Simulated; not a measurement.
# SeLi2, PBE: a self-consistent calculation at fixed positions

Program: an electronic-structure code (development build), plane waves with its own PAW datasets. The cell is disordered. It was generated, and needn't be a real material.

## Input

Lengths are in Å, energies in eV and positions fractional. Keys for the starting density, mixing and convergence are left out.

```yaml
crystal:
  lattice:
    - [3.710478, 0.079678, 0.607581]
    - [-0.06924, 4.363933, -0.339093]
    - [0.822322, 0.025647, 3.673791]
  atoms:
    - { symbol: Se, position: [0.699474, 0.993398, 0.353024] }
    - { symbol: Li, position: [0.985634, 0.639005, 0.701925] }
    - { symbol: Li, position: [0.342472, 0.303902, 0.026059] }
kpoints:
  mp_grid: { grid: [5, 4, 5], shift: [0.0, 0.5, 0.0] }
magnetization:
  spin_polarized: false
scf:
  occupations: { method: fermi_dirac }
  lower_state_search: "off"
hamiltonian:
  pseudopotentials: { kind: paw }
  xc: pbe
basis:
  ecutwfc: 420
```

## Result

- Free energy: -5880.8048 eV per cell, -1960.2683 eV per atom (its zero depends on the PAW datasets)
- Energy extrapolated to zero smearing: -5880.8034 eV per cell
- Valence electrons: 22
- k-points at the start of the run: 50
- Spin: not polarised

Electrons near each atom are the smooth valence density's integral over a sphere (radii in Å: Se 1.40, Li 1.40). The spheres may overlap, only waves up to 11 Å⁻¹ are summed, and the values aren't ionic charges.

| Atom | Electrons |
|---|---|
| Se 1 | 15.02 |
| Li 2 | 2.55 |
| Li 3 | 2.63 |

Long-wave Fourier components of the smooth valence density, as its integral over the cell times exp(-iG·r), in electrons:

| h k l | d, Å | Re | Im |
|---|---|---|---|
| 0 1 0 | 4.365 | 11.3 | 0.16 |
| 1 0 0 | 3.488 | -2.87 | 9.96 |
| 0 0 1 | 3.483 | -5.88 | -8.03 |
| 1 0 1 | 3.114 | 8.60 | -3.28 |
| 0 1 -1 | 2.828 | -5.26 | 6.96 |
| 1 1 0 | 2.754 | -5.89 | 12.2 |
| 1 -1 0 | 2.697 | -2.03 | 7.79 |
| 0 1 1 | 2.628 | -7.34 | -11.0 |
| 1 -1 1 | 2.595 | 12.2 | -4.70 |
| 1 1 1 | 2.480 | 7.44 | -2.68 |
| 0 2 0 | 2.183 | 6.79 | 0.12 |
| 1 0 -1 | 2.103 | -5.55 | -9.55 |
| 1 1 -1 | 1.939 | -3.76 | -4.62 |
| 0 2 -1 | 1.915 | -7.53 | 6.92 |

This state isn't known to be the ground state.
